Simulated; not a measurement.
# MnPr, a composed functional: a self-consistent calculation at fixed positions

Program: an electronic-structure code (development build), plane waves with its own PAW datasets. The cell is a known structure type with other elements put in, then strained and with its atoms displaced. It was generated, and needn't be a real material.

## Input

Lengths are in Å, energies in eV and positions fractional. Keys for the starting density, mixing and convergence are left out.

```yaml
crystal:
  lattice:
    - [3.800184, 0.022693, 0.030141]
    - [0.022693, 3.81191, 0.017651]
    - [0.030141, 0.017651, 3.730689]
  atoms:
    - { symbol: Mn, position: [0.007834, 0.966123, 0.027964] }
    - { symbol: Pr, position: [0.503635, 0.474914, 0.528571] }
kpoints:
  mp_grid: { grid: [5, 5, 5], shift: [0.0, 0.0, 0.5] }
magnetization:
  spin_polarized: false
scf:
  occupations: { method: fermi_dirac }
  lower_state_search: standard
hamiltonian:
  pseudopotentials: { kind: paw }
  xc: { exchange: r2scan, correlation: pbe }
basis:
  ecutwfc: 500
```

## Result

- Free energy: -10847.2518 eV per cell, -5423.6259 eV per atom (its zero depends on the PAW datasets)
- Energy extrapolated to zero smearing: -10847.1225 eV per cell
- Valence electrons: 28
- k-points at the start of the run: 63
- Spin: not polarised

Electrons near each atom are the smooth valence density's integral over a sphere (radii in Å: Mn 1.40, Pr 1.40). The spheres may overlap, only waves up to 11 Å⁻¹ are summed, and the values aren't ionic charges.

| Atom | Electrons |
|---|---|
| Mn 1 | 14.03 |
| Pr 2 | 10.32 |

Long-wave Fourier components of the smooth valence density, as its integral over the cell times exp(-iG·r), in electrons:

| h k l | d, Å | Re | Im |
|---|---|---|---|
| 0 1 0 | 3.812 | 4.27 | 1.35 |
| 1 0 0 | 3.800 | 4.44 | -0.42 |
| 0 0 1 | 3.730 | 4.42 | -0.76 |
| 1 1 0 | 2.707 | 14.2 | 2.21 |
| 1 0 1 | 2.683 | 13.9 | -3.07 |
| 0 1 1 | 2.678 | 14.2 | 0.26 |
| 1 -1 0 | 2.675 | 13.8 | -3.31 |
| 0 1 -1 | 2.654 | 13.1 | 5.11 |
| 1 0 -1 | 2.641 | 13.9 | 1.90 |
| 1 1 1 | 2.210 | 5.01 | 0.04 |
| 1 -1 1 | 2.179 | 4.44 | -2.35 |
| 1 1 -1 | 2.172 | 4.70 | 1.74 |
| 1 -1 -1 | 2.169 | 4.98 | -0.69 |
| 0 2 0 | 1.906 | 8.37 | 3.55 |

This state isn't known to be the ground state.
